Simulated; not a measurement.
# SeS, a composed functional: a self-consistent calculation at fixed positions

Program: an electronic-structure code (development build), plane waves with its own PAW datasets. The cell is a known structure type with other elements put in, then strained and with its atoms displaced. It was generated, and needn't be a real material.

## Input

Lengths are in Å, energies in eV and positions fractional. Keys for the starting density, mixing and convergence are left out.

```yaml
crystal:
  lattice:
    - [0.032997, 2.841341, 2.849702]
    - [2.83113, 0.02717, 2.855529]
    - [2.900044, 2.916082, -0.041744]
  atoms:
    - { symbol: Se, position: [0.936404, 0.015311, 0.019103] }
    - { symbol: S, position: [0.454731, 0.484796, 0.502744] }
kpoints:
  mp_grid: { grid: [6, 6, 5], shift: [0.0, 0.5, 0.0] }
magnetization:
  spin_polarized: false
scf:
  occupations: { method: cold, width: 0.1766 }
  lower_state_search: "off"
hamiltonian:
  pseudopotentials: { kind: paw }
  xc: { exchange: { b88: 0.83, pbe: 0.17 }, correlation: lyp }
basis:
  ecutwfc: 420
```

## Result

- Free energy: -6383.2367 eV per cell, -3191.6183 eV per atom (its zero depends on the PAW datasets)
- Energy extrapolated to zero smearing: -6383.2367 eV per cell
- Valence electrons: 22
- k-points at the start of the run: 90
- Spin: not polarised

Electrons near each atom are the smooth valence density's integral over a sphere (radii in Å: Se 1.40, S 1.32). The spheres may overlap, only waves up to 11 Å⁻¹ are summed, and the values aren't ionic charges.

| Atom | Electrons |
|---|---|
| Se 1 | 14.59 |
| S 2 | 4.94 |

Long-wave Fourier components of the smooth valence density, as its integral over the cell times exp(-iG·r), in electrons:

| h k l | d, Å | Re | Im |
|---|---|---|---|
| 0 0 1 | 3.377 | 8.44 | -1.32 |
| 1 1 1 | 3.312 | 8.48 | 1.05 |
| 0 1 0 | 3.270 | 8.41 | -1.35 |
| 1 0 0 | 3.261 | 7.67 | 3.59 |
| 1 1 0 | 2.873 | 12.2 | 4.00 |
| 1 0 1 | 2.864 | 12.3 | 3.50 |
| 0 1 1 | 2.848 | 12.5 | -2.06 |
| 1 1 2 | 2.056 | 8.83 | 0.81 |
| 0 1 -1 | 2.045 | 8.81 | 0.29 |
| 1 0 -1 | 2.035 | 7.69 | 4.19 |
| 2 1 1 | 2.012 | 7.17 | 4.79 |
| 1 2 1 | 2.010 | 8.51 | 1.03 |
| 1 -1 0 | 1.984 | 7.52 | 3.81 |
| 1 0 2 | 1.753 | 6.36 | 0.98 |

This state isn't known to be the ground state.
